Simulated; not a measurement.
# Mg2Sb2Sr, r2SCAN: a self-consistent calculation at fixed positions

Program: an electronic-structure code (development build), plane waves with its own PAW datasets. The cell is strained, with displaced atoms. It was generated, and needn't be a real material.

## Input

Lengths are in Å, energies in eV and positions fractional. Keys for the starting density, mixing and convergence are left out.

```yaml
crystal:
  lattice:
    - [4.779045, -0.025479, 0.062559]
    - [-2.411588, 4.031141, 0.045657]
    - [0.104221, 0.148002, 7.666226]
  atoms:
    - { symbol: Mg, position: [0.314498, 0.65249, 0.644219] }
    - { symbol: Mg, position: [0.66222, 0.336688, 0.359274] }
    - { symbol: Sb, position: [0.292467, 0.604856, 0.275306] }
    - { symbol: Sb, position: [0.663335, 0.388214, 0.74664] }
    - { symbol: Sr, position: [0.916143, 0.937893, 0.974788] }
kpoints:
  mp_grid: { grid: [5, 5, 3], shift: [0.5, 0.5, 0.5] }
magnetization:
  spin_polarized: false
scf:
  occupations: { method: fermi_dirac }
  lower_state_search: "off"
hamiltonian:
  pseudopotentials: { kind: paw }
  xc: r2scan
basis:
  ecutwfc: 500
```

## Result

- Free energy: -20410.0120 eV per cell, -4082.0024 eV per atom (its zero depends on the PAW datasets)
- Energy extrapolated to zero smearing: -20410.0119 eV per cell
- Valence electrons: 60
- k-points at the start of the run: 38
- Spin: not polarised

Electrons near each atom are the smooth valence density's integral over a sphere (radii in Å: Mg 1.40, Sb 1.40, Sr 1.40). The spheres may overlap, only waves up to 11 Å⁻¹ are summed, and the values aren't ionic charges.

| Atom | Electrons |
|---|---|
| Mg 1 | 8.93 |
| Mg 2 | 8.91 |
| Sb 3 | 13.32 |
| Sb 4 | 13.39 |
| Sr 5 | 8.05 |

Long-wave Fourier components of the smooth valence density, as the integral over the cell of the density times exp(-iG·r), in electrons:

| h k l | d, Å | Re | Im |
|---|---|---|---|
| 0 0 1 | 7.660 | -5.60 | 1.60 |
| 1 -1 0 | 4.127 | -7.69 | -0.18 |
| 1 0 0 | 4.085 | -10.7 | 1.37 |
| 0 1 0 | 4.016 | -20.2 | 1.67 |
| 0 0 2 | 3.830 | -18.7 | 4.84 |
| 1 0 1 | 3.670 | 0.99 | 3.25 |
| 1 -1 1 | 3.639 | 20.1 | 2.45 |
| 1 -1 -1 | 3.628 | 1.56 | -2.97 |
| 0 1 1 | 3.615 | 14.4 | 2.09 |
| 1 0 -1 | 3.542 | 18.0 | 5.48 |
| 0 1 -1 | 3.502 | 9.06 | 0.92 |
| 1 0 2 | 2.856 | 1.75 | 2.71 |
| 0 1 2 | 2.827 | 27.1 | 1.61 |
| 1 -1 2 | 2.812 | 18.6 | 2.11 |

This state isn't known to be the ground state.
